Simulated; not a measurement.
# HoClO4B2, PBE: a self-consistent calculation at fixed positions

Program: an electronic-structure code (development build), plane waves with its own PAW datasets. The cell is a known structure type with other elements put in, then strained and with its atoms displaced. It was generated, and needn't be a real material.

## Input

Lengths are in Å, energies in eV and positions fractional. Keys for the starting density, mixing and convergence are left out.

```yaml
crystal:
  lattice:
    - [3.444662, -0.030257, 0.049913]
    - [-0.030257, 3.499254, 0.03014]
    - [0.115209, 0.06957, 7.575269]
  atoms:
    - { symbol: Ho, position: [0.969599, 0.041468, 0.006117] }
    - { symbol: Cl, position: [0.996464, 0.963854, 0.501691] }
    - { symbol: O, position: [0.476475, 0.863296, 0.844734] }
    - { symbol: O, position: [0.046178, 0.490824, 0.839484] }
    - { symbol: O, position: [0.452031, 0.968143, 0.157607] }
    - { symbol: O, position: [0.968791, 0.537525, 0.131319] }
    - { symbol: B, position: [0.499373, 0.45768, 0.710202] }
    - { symbol: B, position: [0.518156, 0.486325, 0.285543] }
kpoints:
  mp_grid: { grid: [5, 5, 3], shift: [0.5, 0.5, 0.5] }
magnetization:
  spin_polarized: false
scf:
  occupations: { method: fermi_dirac }
  lower_state_search: "off"
hamiltonian:
  pseudopotentials: { kind: paw }
  xc: pbe
basis:
  ecutwfc: 420
```

## Result

- Free energy: -14968.8077 eV per cell, -1871.1010 eV per atom (its zero depends on the PAW datasets)
- Energy extrapolated to zero smearing: -14968.5855 eV per cell
- Valence electrons: 58
- k-points at the start of the run: 38
- Spin: not polarised

Electrons near each atom are the smooth valence density's integral over a sphere (radii in Å: Ho 1.40, Cl 1.28, O 0.95, B 1.15). The spheres may overlap, only waves up to 11 Å⁻¹ are summed, and the values aren't ionic charges.

| Atom | Electrons |
|---|---|
| Ho 1 | 20.04 |
| Cl 2 | 6.04 |
| O 3 | 5.62 |
| O 4 | 5.63 |
| O 5 | 5.66 |
| O 6 | 5.73 |
| B 7 | 2.16 |
| B 8 | 1.99 |

Long-wave Fourier components of the smooth valence density, as its integral over the cell times exp(-iG·r), in electrons:

| h k l | d, Å | Re | Im |
|---|---|---|---|
| 0 0 1 | 7.572 | 25.0 | -0.12 |
| 0 0 2 | 3.786 | 10.9 | -1.83 |
| 0 1 0 | 3.498 | 14.2 | 2.04 |
| 1 0 0 | 3.443 | 16.0 | 0.53 |
| 0 1 1 | 3.198 | 8.19 | -3.61 |
| 1 0 1 | 3.170 | 12.5 | 1.17 |
| 0 1 -1 | 3.154 | 10.2 | 0.96 |
| 1 0 -1 | 3.099 | 9.62 | 1.53 |
| 0 1 2 | 2.593 | 13.9 | -5.44 |
| 1 0 2 | 2.586 | 18.4 | 1.82 |
| 0 1 -2 | 2.546 | 16.1 | -1.82 |
| 0 0 3 | 2.524 | -4.34 | -3.10 |
| 1 0 -2 | 2.510 | 15.0 | 4.86 |
| 1 -1 0 | 2.476 | 0.43 | 6.04 |

This state isn't known to be the ground state.
